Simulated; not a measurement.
# Cs4Se6Si2, a composed functional: a self-consistent calculation at fixed positions

Program: an electronic-structure code (development build), plane waves with its own PAW datasets. The cell is a known structure type with other elements put in, at an estimated volume. It was generated, and needn't be a real material.

## Input

Lengths are in Å, energies in eV and positions fractional. Keys for the starting density, mixing and convergence are left out.

```yaml
crystal:
  lattice:
    - [0.0, 7.197927, 0.0]
    - [6.936813, -3.598963, 0.0]
    - [-1.183296, 3.598963, -8.171262]
  atoms:
    - { symbol: Cs, position: [0.5803, 0.79896, 0.63836] }
    - { symbol: Cs, position: [0.4197, 0.20104, 0.36164] }
    - { symbol: Cs, position: [0.80583, 0.42356, 0.8119] }
    - { symbol: Cs, position: [0.19417, 0.57644, 0.1881] }
    - { symbol: Se, position: [0.1122, 0.8323, 0.6079] }
    - { symbol: Se, position: [0.8878, 0.1677, 0.3921] }
    - { symbol: Se, position: [0.2874, 0.3531, 0.7783] }
    - { symbol: Se, position: [0.7126, 0.6469, 0.2217] }
    - { symbol: Se, position: [0.2346, 0.0, 0.0] }
    - { symbol: Se, position: [0.7654, 0.0, 0.0] }
    - { symbol: Si, position: [0.1155, 0.0527, 0.8217] }
    - { symbol: Si, position: [0.8845, 0.9473, 0.1783] }
kpoints:
  mp_grid: { grid: [3, 3, 3], shift: [0.0, 0.5, 0.5] }
magnetization:
  spin_polarized: false
scf:
  occupations: { method: fermi_dirac }
  lower_state_search: "off"
hamiltonian:
  pseudopotentials: { kind: paw }
  xc: { exchange: { b88: 0.38, rpw86: 0.62 }, correlation: lyp }
basis:
  ecutwfc: 420
```

## Result

- Free energy: -57102.0237 eV per cell, -4758.5020 eV per atom (its zero depends on the PAW datasets)
- Energy extrapolated to zero smearing: -57102.0237 eV per cell
- Valence electrons: 140
- k-points at the start of the run: 10
- Spin: not polarised

Electrons near each atom are the smooth valence density's integral over a sphere (radii in Å: Cs 1.40, Se 1.40, Si 1.40). The spheres may overlap, only waves up to 11 Å⁻¹ are summed, and the values aren't ionic charges.

| Atom | Electrons |
|---|---|
| Cs 1 | 6.68 |
| Cs 2 | 6.68 |
| Cs 3 | 6.67 |
| Cs 4 | 6.67 |
| Se 5 | 15.22 |
| Se 6 | 15.22 |
| Se 7 | 15.23 |
| Se 8 | 15.23 |
| Se 9 | 15.25 |
| Se 10 | 15.25 |
| Si 11 | 3.95 |
| Si 12 | 3.95 |

Long-wave Fourier components of the smooth valence density, as its integral over the cell times exp(-iG·r), in electrons:

| h k l | d, Å | Re | Im |
|---|---|---|---|
| 0 0 1 | 8.171 | 10.8 | 0.00 |
| 0 1 0 | 6.865 | 23.8 | 0.00 |
| 1 0 0 | 6.078 | 15.4 | 0.00 |
| 1 -1 1 | 6.078 | 15.4 | 0.00 |
| 1 0 1 | 5.810 | 21.9 | 0.00 |
| 1 -1 0 | 5.810 | 21.9 | 0.00 |
| 0 1 -1 | 5.672 | 5.17 | 0.00 |
| 0 1 1 | 4.920 | 14.0 | 0.00 |
| 1 0 -1 | 4.285 | -31.8 | 0.00 |
| 1 -1 2 | 4.285 | -31.8 | 0.00 |
| 0 0 2 | 4.086 | -3.59 | 0.00 |
| 1 0 2 | 4.012 | 2.13 | 0.00 |
| 1 -1 -1 | 4.012 | 2.13 | 0.00 |
| 1 1 0 | 3.865 | 6.35 | 0.00 |

This state isn't known to be the ground state.
